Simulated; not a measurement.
# O8Bi4Li4, PBEsol: a self-consistent calculation at fixed positions

Program: an electronic-structure code (development build), plane waves with its own PAW datasets. The cell is strained, with displaced atoms. It was generated, and needn't be a real material.

## Input

Lengths are in Å, energies in eV and positions fractional. Keys for the starting density, mixing and convergence are left out.

```yaml
crystal:
  lattice:
    - [0.129249, 0.092023, 5.088425]
    - [-0.066651, -5.146553, -0.095924]
    - [8.694613, 2.642726, -2.26286]
  atoms:
    - { symbol: O, position: [0.094984, 0.326376, 0.177831] }
    - { symbol: O, position: [0.915014, 0.684619, 0.817433] }
    - { symbol: O, position: [0.577719, 0.847935, 0.172893] }
    - { symbol: O, position: [0.400117, 0.149578, 0.818654] }
    - { symbol: O, position: [0.193953, 0.943268, 0.416042] }
    - { symbol: O, position: [0.78091, 0.040263, 0.572935] }
    - { symbol: O, position: [0.712759, 0.475671, 0.42009] }
    - { symbol: O, position: [0.286775, 0.519452, 0.577843] }
    - { symbol: Bi, position: [0.085895, 0.861496, 0.177537] }
    - { symbol: Bi, position: [0.905445, 0.134631, 0.816284] }
    - { symbol: Bi, position: [0.590462, 0.32527, 0.18022] }
    - { symbol: Bi, position: [0.409734, 0.695491, 0.821239] }
    - { symbol: Li, position: [0.502706, 0.247201, 0.494484] }
    - { symbol: Li, position: [0.004061, 0.74892, 0.502448] }
    - { symbol: Li, position: [0.495943, 0.75058, 0.495546] }
    - { symbol: Li, position: [0.994, 0.2556, 0.501069] }
kpoints:
  mp_grid: { grid: [4, 4, 2], shift: [0.5, 0.5, 0.0] }
magnetization:
  spin_polarized: false
scf:
  occupations: { method: fermi_dirac }
  lower_state_search: "off"
hamiltonian:
  pseudopotentials: { kind: paw }
  xc: pbesol
basis:
  ecutwfc: 420
```

## Result

- Free energy: -54268.5824 eV per cell, -3391.7864 eV per atom (its zero depends on the PAW datasets)
- Energy extrapolated to zero smearing: -54268.5820 eV per cell
- Valence electrons: 120
- k-points at the start of the run: 16
- Spin: not polarised

Electrons near each atom are the smooth valence density's integral over a sphere (radii in Å: O 0.95, Bi 1.40, Li 1.40). The spheres may overlap, only waves up to 11 Å⁻¹ are summed, and the values aren't ionic charges.

| Atom | Electrons |
|---|---|
| O 1 | 5.48 |
| O 2 | 5.49 |
| O 3 | 5.47 |
| O 4 | 5.48 |
| O 5 | 5.66 |
| O 6 | 5.65 |
| O 7 | 5.67 |
| O 8 | 5.65 |
| Bi 9 | 12.68 |
| Bi 10 | 12.68 |
| Bi 11 | 12.67 |
| Bi 12 | 12.66 |
| Li 13 | 3.81 |
| Li 14 | 4.07 |
| Li 15 | 3.88 |
| Li 16 | 3.98 |

Long-wave Fourier components of the smooth valence density, as the integral over the cell of the density times exp(-iG·r), in electrons:

| h k l | d, Å | Re | Im |
|---|---|---|---|
| 0 0 1 | 8.715 | 1.47 | -0.16 |
| 0 1 -1 | 4.966 | 6.95 | -1.17 |
| 1 0 0 | 4.947 | 0.41 | -0.17 |
| 0 1 0 | 4.900 | 6.98 | 1.35 |
| 1 0 -1 | 4.812 | -0.64 | -0.82 |
| 0 0 2 | 4.358 | -19.0 | -0.29 |
| 1 0 1 | 3.926 | -0.65 | -0.62 |
| 0 1 -2 | 3.899 | 0.12 | -0.86 |
| 0 1 1 | 3.804 | 0.41 | 2.02 |
| 1 0 -2 | 3.731 | -0.23 | 0.35 |
| 1 -1 0 | 3.681 | 0.57 | -0.21 |
| 1 1 -1 | 3.551 | 0.71 | 0.00 |
| 1 -1 1 | 3.459 | -23.9 | -0.86 |
| 1 -1 -1 | 3.326 | 22.7 | 0.57 |

This state isn't known to be the ground state.
